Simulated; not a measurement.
# CoS4Au2Ge, r2SCAN with spin-orbit coupling: a self-consistent calculation at fixed positions

Program: an electronic-structure code (development build), plane waves with its own PAW datasets. The cell is a known structure type with other elements put in, then strained and with its atoms displaced. It was generated, and needn't be a real material.

## Input

Lengths are in Å, energies in eV and positions fractional. Keys for the starting density, mixing and convergence are left out.

```yaml
crystal:
  lattice:
    - [0.137123, 5.278563, 0.004982]
    - [5.267204, 0.137123, -0.076093]
    - [2.77739, 2.702917, -5.378615]
  atoms:
    - { symbol: Co, position: [0.009306, 0.005104, 0.000764], spin: 3, spin_axis: [0.02597, 0.99966, 0.00094] }
    - { symbol: S, position: [0.365727, 0.363785, 0.77073] }
    - { symbol: S, position: [0.608304, 0.13361, 0.275976] }
    - { symbol: S, position: [0.857065, 0.859539, 0.750482] }
    - { symbol: S, position: [0.155579, 0.641295, 0.232774] }
    - { symbol: Au, position: [0.744978, 0.283286, 0.45853] }
    - { symbol: Au, position: [0.282716, 0.76073, 0.469847] }
    - { symbol: Ge, position: [0.508756, 0.504636, 0.98749] }
kpoints:
  mp_grid: { grid: [4, 4, 4], shift: [0.5, 0.0, 0.5] }
magnetization:
  noncollinear: true
  spin_orbit: true
scf:
  occupations: { method: fermi_dirac }
hamiltonian:
  pseudopotentials: { kind: paw_fr }
  xc: r2scan
basis:
  ecutwfc: 500
```

## Result

- Free energy: -39328.9250 eV per cell, -4916.1156 eV per atom (its zero depends on the PAW datasets)
- Energy extrapolated to zero smearing: -39328.9058 eV per cell
- Valence electrons: 93
- k-points at the start of the run: 64
- Spin: spinor wavefunctions
- Total spin moment of the cell: about (0.1, 2.9, 0.0) μB

Electrons near each atom are the smooth valence density's integral over a sphere (radii in Å: Co 1.39, S 1.32, Au 1.40, Ge 1.40). The spheres may overlap, only waves up to 11 Å⁻¹ are summed, and the values aren't ionic charges. The spin moments are the program's own, under a smooth weight round each atom that overlaps its neighbours', so an atom can show some of a neighbour's spin and they needn't add up to the total.

| Atom | Electrons | Spin moment (x, y, z), μB |
|---|---|---|
| Co 1 | 16.49 | 0.06, 2.20, 0.00 |
| S 2 | 5.68 | 0.00, 0.10, 0.00 |
| S 3 | 6.11 | 0.00, 0.08, 0.00 |
| S 4 | 5.56 | 0.00, 0.07, 0.00 |
| S 5 | 5.74 | 0.00, 0.10, 0.00 |
| Au 6 | 18.37 | 0.00, 0.06, 0.00 |
| Au 7 | 18.34 | 0.00, 0.06, 0.00 |
| Ge 8 | 13.39 | 0.00, 0.03, 0.00 |

Long-wave Fourier components of the smooth valence density, as its integral over the cell times exp(-iG·r), in electrons:

| h k l | d, Å | Re | Im |
|---|---|---|---|
| 0 0 1 | 5.341 | -3.76 | -6.28 |
| 0 1 1 | 4.774 | 3.13 | -0.74 |
| 1 0 0 | 4.734 | -1.64 | -0.60 |
| 1 0 1 | 4.723 | 7.18 | -1.03 |
| 0 1 0 | 4.667 | 1.05 | 0.40 |
| 1 1 1 | 3.825 | -3.37 | -3.22 |
| 1 -1 0 | 3.631 | -2.34 | -2.24 |
| 1 1 2 | 3.138 | 45.3 | -6.23 |
| 1 1 0 | 3.083 | 45.3 | 3.40 |
| 1 -1 -1 | 3.034 | 45.8 | -15.7 |
| 0 1 2 | 2.989 | 4.55 | -1.54 |
| 1 -1 1 | 2.973 | 44.0 | 16.5 |
| 1 0 -1 | 2.955 | 5.75 | -1.17 |
| 1 0 2 | 2.947 | -1.05 | -4.39 |

This state isn't known to be the ground state.
